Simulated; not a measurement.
# ErMn3N, r2SCAN: a self-consistent calculation at fixed positions

Program: an electronic-structure code (development build), plane waves with its own PAW datasets. The cell is a known structure type with other elements put in, at an estimated volume. It was generated, and needn't be a real material.

## Input

Lengths are in Å, energies in eV and positions fractional. Keys for the starting density, mixing and convergence are left out.

```yaml
crystal:
  lattice:
    - [4.264218, 0.0, 0.0]
    - [0.0, 4.264218, 0.0]
    - [0.0, 0.0, 4.264218]
  atoms:
    - { symbol: Er, position: [0.0, 0.0, 0.0] }
    - { symbol: Mn, position: [0.0, 0.5, 0.5] }
    - { symbol: Mn, position: [0.5, 0.0, 0.5] }
    - { symbol: Mn, position: [0.5, 0.5, 0.0] }
    - { symbol: "N", position: [0.5, 0.5, 0.5] }
kpoints:
  mp_grid: { grid: [4, 4, 4], shift: [0.5, 0.5, 0.5] }
magnetization:
  spin_polarized: false
scf:
  occupations: { method: fermi_dirac }
  lower_state_search: "off"
hamiltonian:
  pseudopotentials: { kind: paw }
  xc: r2scan
basis:
  ecutwfc: 500
```

## Result

- Free energy: -24189.6620 eV per cell, -4837.9324 eV per atom (its zero depends on the PAW datasets)
- Energy extrapolated to zero smearing: -24189.3813 eV per cell
- Valence electrons: 72
- k-points at the start of the run: 4
- Spin: not polarised

Electrons near each atom are the smooth valence density's integral over a sphere (radii in Å: Er 1.40, Mn 1.40, N 1.02). The spheres may overlap, only waves up to 11 Å⁻¹ are summed, and the values aren't ionic charges.

| Atom | Electrons |
|---|---|
| Er 1 | 20.00 |
| Mn 2 | 14.38 |
| Mn 3 | 14.38 |
| Mn 4 | 14.38 |
| N 5 | 4.79 |

Long-wave Fourier components of the smooth valence density, as its integral over the cell times exp(-iG·r), in electrons:

| h k l | d, Å | Re | Im |
|---|---|---|---|
| 0 0 1 | 4.264 | 1.11 | 0.00 |
| 0 1 0 | 4.264 | 1.11 | 0.00 |
| 1 0 0 | 4.264 | 1.11 | 0.00 |
| 0 1 1 | 3.015 | 7.38 | 0.00 |
| 0 1 -1 | 3.015 | 7.38 | 0.00 |
| 1 0 1 | 3.015 | 7.38 | 0.00 |
| 1 0 -1 | 3.015 | 7.38 | 0.00 |
| 1 1 0 | 3.015 | 7.38 | 0.00 |
| 1 -1 0 | 3.015 | 7.38 | 0.00 |
| 1 1 1 | 2.462 | 36.8 | 0.00 |
| 1 1 -1 | 2.462 | 36.8 | 0.00 |
| 1 -1 1 | 2.462 | 36.8 | 0.00 |
| 1 -1 -1 | 2.462 | 36.8 | 0.00 |
| 0 0 2 | 2.132 | 37.1 | 0.00 |

A later search on this cell and these settings reached a state 11 meV per atom lower, so the state above isn't the ground state.
